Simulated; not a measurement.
# S16Tl8Au4P4, PBE: a self-consistent calculation at fixed positions

Program: an electronic-structure code (development build), plane waves with its own PAW datasets. The cell is a slab in vacuum. It was generated, and needn't be a real material.

## Input

Lengths are in Å, energies in eV and positions fractional. Keys for the starting density, mixing and convergence are left out.

```yaml
crystal:
  lattice:
    - [9.164849, 0.0, 0.0]
    - [-4.381083, -10.508417, 0.0]
    - [0.0, 0.0, 24.9256566]
  atoms:
    - { symbol: S, position: [0.811082, 0.798817, 0.36793265] }
    - { symbol: S, position: [0.375337, 0.002829, 0.52643704] }
    - { symbol: S, position: [0.934001, 0.316248, 0.40937614] }
    - { symbol: S, position: [0.48661, 0.515229, 0.57635967] }
    - { symbol: S, position: [0.718889, 0.421831, 0.4838192] }
    - { symbol: S, position: [0.269748, 0.611685, 0.6471395] }
    - { symbol: S, position: [0.609182, 0.907491, 0.44542942] }
    - { symbol: S, position: [0.169034, 0.098573, 0.6034489] }
    - { symbol: Tl, position: [0.048037, 0.017884, 0.47687741] }
    - { symbol: Tl, position: [0.612482, 0.217725, 0.64245091] }
    - { symbol: Tl, position: [0.485611, 0.199453, 0.36760418] }
    - { symbol: Tl, position: [0.055229, 0.392649, 0.5356896] }
    - { symbol: S, position: [0.26823, 0.515023, 0.35380391] }
    - { symbol: S, position: [0.81426, 0.711113, 0.52147552] }
    - { symbol: S, position: [0.274112, 0.705017, 0.49677292] }
    - { symbol: S, position: [0.836241, 0.915901, 0.65898591] }
    - { symbol: Au, position: [0.985014, 0.997741, 0.34101409] }
    - { symbol: Au, position: [0.554297, 0.209671, 0.50933247] }
    - { symbol: Au, position: [0.760241, 0.106655, 0.42727512] }
    - { symbol: Au, position: [0.329522, 0.315569, 0.58846209] }
    - { symbol: P, position: [0.154554, 0.3369, 0.38970955] }
    - { symbol: P, position: [0.713173, 0.548592, 0.55337863] }
    - { symbol: P, position: [0.384704, 0.879038, 0.46677559] }
    - { symbol: P, position: [0.946673, 0.079379, 0.62854499] }
    - { symbol: Tl, position: [0.505772, 0.577242, 0.44131108] }
    - { symbol: Tl, position: [0.085779, 0.784133, 0.6042169] }
    - { symbol: Tl, position: [0.011743, 0.634279, 0.41338748] }
    - { symbol: Tl, position: [0.576128, 0.831176, 0.5768263] }
    - { symbol: S, position: [0.261574, 0.296192, 0.44964732] }
    - { symbol: S, position: [0.819338, 0.496367, 0.61439999] }
    - { symbol: S, position: [0.267985, 0.920529, 0.40081979] }
    - { symbol: S, position: [0.828476, 0.119845, 0.56668722] }
kpoints:
  mp_grid: { grid: [2, 2, 1], shift: [0.5, 0.0, 0.0] }
magnetization:
  spin_polarized: false
scf:
  occupations: { method: fermi_dirac, width: 0.0161 }
  lower_state_search: "off"
hamiltonian:
  pseudopotentials: { kind: paw }
  xc: pbe
efield:
  axis: 3
  dipole_correction: true
basis:
  ecutwfc: 420
```

## Result

- Free energy: -161608.2244 eV per cell, -5050.2570 eV per atom (its zero depends on the PAW datasets)
- Energy extrapolated to zero smearing: -161608.2175 eV per cell
- Valence electrons: 296
- k-points at the start of the run: 2
- Spin: not polarised

Electrons near each atom are the smooth valence density's integral over a sphere (radii in Å: S 1.32, Tl 1.40, Au 1.40, P 1.39). The spheres may overlap, only waves up to 11 Å⁻¹ are summed, and the values aren't ionic charges.

| Atom | Electrons |
|---|---|
| S 1 | 5.13 |
| S 2 | 5.51 |
| S 3 | 5.53 |
| S 4 | 5.62 |
| S 5 | 5.32 |
| S 6 | 4.92 |
| S 7 | 5.63 |
| S 8 | 5.45 |
| Tl 9 | 11.13 |
| Tl 10 | 11.10 |
| Tl 11 | 11.09 |
| Tl 12 | 11.12 |
| S 13 | 5.28 |
| S 14 | 5.57 |
| S 15 | 5.45 |
| S 16 | 5.50 |
| Au 17 | 17.70 |
| Au 18 | 17.85 |
| Au 19 | 17.96 |
| Au 20 | 17.95 |
| P 21 | 5.36 |
| P 22 | 5.68 |
| P 23 | 5.61 |
| P 24 | 5.42 |
| Tl 25 | 11.15 |
| Tl 26 | 11.11 |
| Tl 27 | 11.12 |
| Tl 28 | 11.14 |
| S 29 | 5.50 |
| S 30 | 5.41 |
| S 31 | 5.32 |
| S 32 | 5.37 |

Long-wave Fourier components of the smooth valence density, as the integral over the cell of the density times exp(-iG·r), in electrons:

| h k l | d, Å | Re | Im |
|---|---|---|---|
| 0 0 1 | 24.926 | -244 | -4.24 |
| 0 0 2 | 12.463 | 122 | 3.17 |
| 0 1 0 | 10.508 | 26.2 | -32.4 |
| 0 1 1 | 9.683 | -15.7 | 13.1 |
| 0 1 -1 | 9.683 | -17.7 | 42.6 |
| 1 0 0 | 8.459 | -0.88 | 6.18 |
| 1 -1 0 | 8.341 | 13.8 | -2.99 |
| 0 0 3 | 8.309 | -5.03 | 2.36 |
| 0 1 2 | 8.034 | -4.93 | 2.58 |
| 0 1 -2 | 8.034 | -0.45 | -36.1 |
| 1 0 1 | 8.010 | 9.32 | -20.8 |
| 1 0 -1 | 8.010 | 4.89 | 10.5 |
| 1 -1 1 | 7.910 | 0.76 | -2.76 |
| 1 -1 -1 | 7.910 | -12.2 | 8.07 |

This state isn't known to be the ground state.
